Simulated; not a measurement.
# Gd2SO2, PBE0: a self-consistent calculation at fixed positions

Program: an electronic-structure code (development build), plane waves with its own PAW datasets. The cell is a known structure type with other elements put in, then strained and with its atoms displaced. It was generated, and needn't be a real material.

## Input

Lengths are in Å, energies in eV and positions fractional. Keys for the starting density, mixing and convergence are left out.

```yaml
crystal:
  lattice:
    - [3.74482, -0.00267, 0.016682]
    - [-1.874722, 3.291188, -0.024197]
    - [0.029108, -0.031947, 6.599718]
  atoms:
    - { symbol: Gd, position: [0.325965, 0.651869, 0.284724], spin: 7.0 }
    - { symbol: Gd, position: [0.587892, 0.314199, 0.703182], spin: -7.0 }
    - { symbol: S, position: [0.992161, 0.997503, 0.964361], spin: 0.0 }
    - { symbol: O, position: [0.34432, 0.703017, 0.617346], spin: 0.0 }
    - { symbol: O, position: [0.608922, 0.320057, 0.345035], spin: 0.0 }
kpoints:
  mp_grid: { grid: [3, 3, 2], shift: [0, 0, 0] }
magnetization:
  spin_polarized: true
scf:
  occupations: { method: fermi_dirac }
hamiltonian:
  pseudopotentials: { kind: paw }
  xc: pbe0
basis:
  ecutwfc: 420
```

## Result

The hybrid ran on the mesh above. Its free energy and density were then corrected to a 6×6×3 mesh, by adding the change that a PBE run showed between the two meshes.

- Free energy: -20714.2264 eV per cell, -4142.8453 eV per atom (its zero depends on the PAW datasets)
- Valence electrons: 54
- k-points at the start of the run: 10
- Spin: collinear
- Total spin moment of the cell: about 0.0 μB

Electrons near each atom are the smooth valence density's integral over a sphere (radii in Å: Gd 1.40, S 1.32, O 0.95). The spheres may overlap, only waves up to 11 Å⁻¹ are summed, and the values aren't ionic charges. The spin moments are the program's own, from other spheres that don't overlap.

| Atom | Electrons | Spin moment, μB |
|---|---|---|
| Gd 1 | 15.95 | 6.75 |
| Gd 2 | 15.95 | -6.77 |
| S 3 | 5.51 | 0.00 |
| O 4 | 5.85 | 0.01 |
| O 5 | 5.83 | -0.02 |

Long-wave Fourier components of the smooth valence density, as its integral over the cell times exp(-iG·r), in electrons:

| h k l | d, Å | Re | Im |
|---|---|---|---|
| 0 0 1 | 6.599 | -10.2 | 0.00 |
| 0 0 2 | 3.300 | -18.0 | -0.43 |
| 0 1 0 | 3.290 | -11.3 | -0.86 |
| 1 -1 0 | 3.256 | -7.96 | -2.00 |
| 1 0 0 | 3.253 | -18.0 | -4.87 |
| 0 1 -1 | 2.956 | -3.72 | -3.24 |
| 1 -1 1 | 2.935 | 19.3 | 3.66 |
| 0 1 1 | 2.933 | 17.9 | 3.28 |
| 1 0 1 | 2.921 | 0.84 | -0.25 |
| 1 0 -1 | 2.914 | 19.1 | 3.63 |
| 1 -1 -1 | 2.906 | -5.69 | -1.77 |
| 0 1 -2 | 2.341 | 8.95 | 1.76 |
| 1 -1 2 | 2.332 | 4.48 | 3.04 |
| 1 0 2 | 2.320 | 11.3 | 4.14 |

This state isn't known to be the ground state.
